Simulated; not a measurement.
# Na4S8, r2SCAN: a self-consistent calculation at fixed positions

Program: an electronic-structure code (development build), plane waves with its own PAW datasets. The cell is a known structure type with other elements put in, at an estimated volume. It was generated, and needn't be a real material.

## Input

Lengths are in Å, energies in eV and positions fractional. Keys for the starting density, mixing and convergence are left out.

```yaml
crystal:
  lattice:
    - [5.826329, 0.0, 0.0]
    - [0.0, 5.826329, 0.0]
    - [0.0, 0.0, 5.826329]
  atoms:
    - { symbol: Na, position: [0.0, 0.0, 0.0] }
    - { symbol: Na, position: [0.5, 0.0, 0.5] }
    - { symbol: Na, position: [0.5, 0.5, 0.0] }
    - { symbol: Na, position: [0.0, 0.5, 0.5] }
    - { symbol: S, position: [0.384, 0.384, 0.384] }
    - { symbol: S, position: [0.116, 0.616, 0.884] }
    - { symbol: S, position: [0.884, 0.116, 0.616] }
    - { symbol: S, position: [0.616, 0.884, 0.116] }
    - { symbol: S, position: [0.616, 0.616, 0.616] }
    - { symbol: S, position: [0.884, 0.384, 0.116] }
    - { symbol: S, position: [0.116, 0.884, 0.384] }
    - { symbol: S, position: [0.384, 0.116, 0.884] }
kpoints:
  mp_grid: { grid: [3, 3, 3], shift: [0.5, 0.5, 0.5] }
magnetization:
  spin_polarized: false
scf:
  occupations: { method: fermi_dirac }
  lower_state_search: "off"
hamiltonian:
  pseudopotentials: { kind: paw }
  xc: r2scan
basis:
  ecutwfc: 500
```

## Result

- Free energy: -13198.3149 eV per cell, -1099.8596 eV per atom (its zero depends on the PAW datasets)
- Energy extrapolated to zero smearing: -13198.1348 eV per cell
- Valence electrons: 84
- k-points at the start of the run: 4
- Spin: not polarised

Electrons near each atom are the smooth valence density's integral over a sphere (radii in Å: Na 1.40, S 1.32). The spheres may overlap, only waves up to 11 Å⁻¹ are summed, and the values aren't ionic charges.

| Atom | Electrons |
|---|---|
| Na 1 | 8.98 |
| Na 2 | 8.98 |
| Na 3 | 8.98 |
| Na 4 | 8.98 |
| S 5 | 5.19 |
| S 6 | 5.19 |
| S 7 | 5.19 |
| S 8 | 5.19 |
| S 9 | 5.19 |
| S 10 | 5.19 |
| S 11 | 5.19 |
| S 12 | 5.19 |

Long-wave Fourier components of the smooth valence density, as its integral over the cell times exp(-iG·r), in electrons:

| h k l | d, Å | Re | Im |
|---|---|---|---|
| 1 1 1 | 3.364 | 18.0 | 0.00 |
| 1 1 -1 | 3.364 | 18.0 | 0.00 |
| 1 -1 1 | 3.364 | 18.0 | 0.00 |
| 1 -1 -1 | 3.364 | 18.0 | 0.00 |
| 0 0 2 | 2.913 | 28.6 | 0.00 |
| 0 2 0 | 2.913 | 28.6 | 0.00 |
| 2 0 0 | 2.913 | 28.6 | 0.00 |
| 0 2 1 | 2.606 | 10.2 | 0.00 |
| 0 2 -1 | 2.606 | -10.2 | 0.00 |
| 1 0 2 | 2.606 | 10.2 | 0.00 |
| 1 0 -2 | 2.606 | -10.2 | 0.00 |
| 2 1 0 | 2.606 | 10.2 | 0.00 |
| 2 -1 0 | 2.606 | -10.2 | 0.00 |
| 1 1 2 | 2.379 | -6.09 | 0.00 |

This state isn't known to be the ground state.
